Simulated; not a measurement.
# Br8Pa2, PBE: a self-consistent calculation at fixed positions

Program: an electronic-structure code (development build), plane waves with its own PAW datasets. The cell is strained, with displaced atoms. It was generated, and needn't be a real material.

## Input

Lengths are in Å, energies in eV and positions fractional. Keys for the starting density, mixing and convergence are left out.

```yaml
crystal:
  lattice:
    - [-4.499491, 4.589183, 4.120684]
    - [4.400348, -4.484077, 3.89418]
    - [4.515891, 4.500477, -4.004126]
  atoms:
    - { symbol: Br, position: [0.34906, 0.802968, 0.556661] }
    - { symbol: Br, position: [0.806835, 0.755828, 0.437869] }
    - { symbol: Br, position: [0.746484, 0.795255, 0.941903] }
    - { symbol: Br, position: [0.803679, 0.359672, 0.050333] }
    - { symbol: Br, position: [0.629672, 0.181683, 0.434673] }
    - { symbol: Br, position: [0.197963, 0.646589, 0.944397] }
    - { symbol: Br, position: [0.252903, 0.176995, 0.056159] }
    - { symbol: Br, position: [0.199829, 0.254239, 0.559198] }
    - { symbol: Pa, position: [0.129668, 0.872164, 0.245619] }
    - { symbol: Pa, position: [0.866692, 0.127928, 0.752345] }
kpoints:
  mp_grid: { grid: [3, 3, 3], shift: [0.0, 0.5, 0.0] }
magnetization:
  spin_polarized: false
scf:
  occupations: { method: fermi_dirac }
  lower_state_search: "off"
hamiltonian:
  pseudopotentials: { kind: paw }
  xc: pbe
basis:
  ecutwfc: 420
```

## Result

- Free energy: -49575.1303 eV per cell, -4957.5130 eV per atom (its zero depends on the PAW datasets)
- Energy extrapolated to zero smearing: -49574.8268 eV per cell
- Valence electrons: 82
- k-points at the start of the run: 14
- Spin: not polarised

Electrons near each atom are the smooth valence density's integral over a sphere (radii in Å: Br 1.40, Pa 1.40). The spheres may overlap, only waves up to 11 Å⁻¹ are summed, and the values aren't ionic charges.

| Atom | Electrons |
|---|---|
| Br 1 | 6.11 |
| Br 2 | 6.11 |
| Br 3 | 6.10 |
| Br 4 | 6.15 |
| Br 5 | 6.12 |
| Br 6 | 6.14 |
| Br 7 | 6.10 |
| Br 8 | 6.10 |
| Pa 9 | 9.64 |
| Pa 10 | 9.62 |

Long-wave Fourier components of the smooth valence density, as its integral over the cell times exp(-iG·r), in electrons:

| h k l | d, Å | Re | Im |
|---|---|---|---|
| 0 0 1 | 6.377 | 0.67 | -0.16 |
| 1 -1 0 | 6.351 | -1.42 | -1.18 |
| 1 0 0 | 6.088 | 13.1 | -0.46 |
| 1 0 -1 | 6.033 | 14.1 | 0.42 |
| 0 1 -1 | 5.933 | -13.8 | 1.03 |
| 0 1 0 | 5.886 | 14.5 | 0.70 |
| 1 -1 1 | 4.544 | -20.2 | -1.00 |
| 1 -1 -1 | 4.457 | 19.4 | -0.84 |
| 1 1 -1 | 4.005 | 0.67 | -1.77 |
| 2 -1 0 | 3.659 | -1.57 | 0.53 |
| 1 0 1 | 3.635 | -0.05 | 0.51 |
| 2 -1 -1 | 3.624 | -1.32 | 0.00 |
| 0 1 -2 | 3.601 | 0.18 | 0.42 |
| 1 0 -2 | 3.600 | 1.85 | -0.20 |

This state isn't known to be the ground state.
